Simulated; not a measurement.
# LiCaF8Hf2, PBE: a self-consistent calculation at fixed positions

Program: an electronic-structure code (development build), plane waves with its own PAW datasets. The cell is a crystal's, with a point defect. It was generated, and needn't be a real material.

## Input

Lengths are in Å, energies in eV and positions fractional. Keys for the starting density, mixing and convergence are left out.

```yaml
crystal:
  lattice:
    - [0.025688, 5.157832, -0.025886]
    - [5.081491, 0.025688, 0.096837]
    - [2.453792, 2.618437, -5.240665]
  atoms:
    - { symbol: Li, position: [0.500567, 0.504594, 0.994034] }
    - { symbol: Ca, position: [0.000577, 0.998911, 0.001344] }
    - { symbol: F, position: [0.552454, 0.698644, 0.18848] }
    - { symbol: F, position: [0.303772, 0.740454, 0.822206] }
    - { symbol: F, position: [0.262242, 0.122584, 0.178122] }
    - { symbol: F, position: [0.87974, 0.447316, 0.822374] }
    - { symbol: F, position: [0.006022, 0.603905, 0.355584] }
    - { symbol: F, position: [0.398707, 0.372493, 0.636253] }
    - { symbol: F, position: [0.643953, 0.038783, 0.357188] }
    - { symbol: F, position: [0.96833, 0.001673, 0.639191] }
    - { symbol: Hf, position: [0.24499, 0.744135, 0.502197] }
    - { symbol: Hf, position: [0.751254, 0.251492, 0.499376] }
kpoints:
  mp_grid: { grid: [4, 4, 4], shift: [0.5, 0.5, 0.0] }
magnetization:
  spin_polarized: false
scf:
  occupations: { method: fermi_dirac }
  lower_state_search: "off"
hamiltonian:
  pseudopotentials: { kind: paw }
  xc: pbe
basis:
  ecutwfc: 420
```

## Result

- Free energy: -39942.3186 eV per cell, -3328.5266 eV per atom (its zero depends on the PAW datasets)
- Energy extrapolated to zero smearing: -39942.2435 eV per cell
- Valence electrons: 121
- k-points at the start of the run: 32
- Spin: not polarised

Electrons near each atom are the smooth valence density's integral over a sphere (radii in Å: Li 1.40, Ca 1.40, F 0.96, Hf 1.40). The spheres may overlap, only waves up to 11 Å⁻¹ are summed, and the values aren't ionic charges.

| Atom | Electrons |
|---|---|
| Li 1 | 3.67 |
| Ca 2 | 8.59 |
| F 3 | 6.78 |
| F 4 | 6.76 |
| F 5 | 6.75 |
| F 6 | 6.76 |
| F 7 | 6.87 |
| F 8 | 6.89 |
| F 9 | 6.88 |
| F 10 | 6.88 |
| Hf 11 | 24.52 |
| Hf 12 | 25.20 |

Long-wave Fourier components of the smooth valence density, as its integral over the cell times exp(-iG·r), in electrons:

| h k l | d, Å | Re | Im |
|---|---|---|---|
| 0 0 1 | 5.273 | -39.4 | -0.25 |
| 1 0 1 | 4.652 | 4.44 | 2.98 |
| 0 1 0 | 4.645 | 3.34 | 3.57 |
| 1 0 0 | 4.614 | 5.48 | -3.61 |
| 0 1 1 | 4.509 | 5.23 | -3.37 |
| 1 1 1 | 3.638 | -32.1 | -0.81 |
| 1 -1 0 | 3.600 | -31.8 | 0.53 |
| 1 1 0 | 3.022 | 40.6 | 0.17 |
| 1 -1 1 | 3.022 | 39.6 | -1.12 |
| 1 1 2 | 2.967 | 39.8 | 0.97 |
| 0 1 -1 | 2.943 | -0.78 | 9.37 |
| 1 -1 -1 | 2.927 | 38.2 | -0.15 |
| 1 0 2 | 2.919 | -2.50 | 8.35 |
| 1 0 -1 | 2.891 | -3.03 | -9.07 |

This state isn't known to be the ground state.
